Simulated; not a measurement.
# Ni4CeCd, a composed functional: a self-consistent calculation at fixed positions

Program: an electronic-structure code (development build), plane waves with its own PAW datasets. The cell is strained, with displaced atoms. It was generated, and needn't be a real material.

## Input

Lengths are in Å, energies in eV and positions fractional. Keys for the starting density, mixing and convergence are left out.

```yaml
crystal:
  lattice:
    - [0.043552, 3.635901, 3.578187]
    - [3.650034, 0.01007, 3.61167]
    - [3.6465, 3.665849, 0.013604]
  atoms:
    - { symbol: Ni, position: [0.642608, 0.608136, 0.629479] }
    - { symbol: Ni, position: [0.133586, 0.673471, 0.593123] }
    - { symbol: Ni, position: [0.534498, 0.691113, 0.139495] }
    - { symbol: Ni, position: [0.698606, 0.025814, 0.624593] }
    - { symbol: Ce, position: [0.357564, 0.234461, 0.230186] }
    - { symbol: Cd, position: [0.057093, 0.933682, 0.981968] }
kpoints:
  mp_grid: { grid: [4, 4, 4], shift: [0.0, 0.5, 0.0] }
magnetization:
  spin_polarized: false
scf:
  occupations: { method: methfessel_paxton, width: 0.2251 }
  lower_state_search: "off"
hamiltonian:
  pseudopotentials: { kind: paw }
  xc:
    exchange: { pbe: { weight: 1.0, kappa: 0.475, mu: 0.2173 } }
    correlation: lyp
basis:
  ecutwfc: 420
```

## Result

- Free energy: -38126.7052 eV per cell, -6354.4509 eV per atom (its zero depends on the PAW datasets)
- Energy extrapolated to zero smearing: -38126.7273 eV per cell
- Valence electrons: 104
- k-points at the start of the run: 32
- Spin: not polarised

Electrons near each atom are the smooth valence density's integral over a sphere (radii in Å: Ni 1.38, Ce 1.40, Cd 1.40). The spheres may overlap, only waves up to 11 Å⁻¹ are summed, and the values aren't ionic charges.

| Atom | Electrons |
|---|---|
| Ni 1 | 17.72 |
| Ni 2 | 18.06 |
| Ni 3 | 17.96 |
| Ni 4 | 17.99 |
| Ce 5 | 9.51 |
| Cd 6 | 18.99 |

Long-wave Fourier components of the smooth valence density, as its integral over the cell times exp(-iG·r), in electrons:

| h k l | d, Å | Re | Im |
|---|---|---|---|
| 1 1 1 | 4.206 | -1.54 | -13.6 |
| 0 1 0 | 4.191 | 5.86 | 34.8 |
| 0 0 1 | 4.184 | -7.78 | 13.6 |
| 1 0 0 | 4.139 | -8.76 | 7.43 |
| 1 0 1 | 3.646 | -8.12 | -0.61 |
| 0 1 1 | 3.626 | 5.24 | 1.73 |
| 1 1 0 | 3.588 | 15.0 | 3.17 |
| 1 1 2 | 2.585 | 14.5 | 6.03 |
| 1 2 1 | 2.567 | 14.6 | -14.3 |
| 0 1 -1 | 2.564 | 16.0 | -4.20 |
| 1 -1 0 | 2.557 | 12.0 | 5.07 |
| 2 1 1 | 2.550 | 10.5 | 2.91 |
| 1 0 -1 | 2.534 | 14.4 | -18.8 |
| 1 0 2 | 2.201 | 30.6 | 11.0 |

This state isn't known to be the ground state.
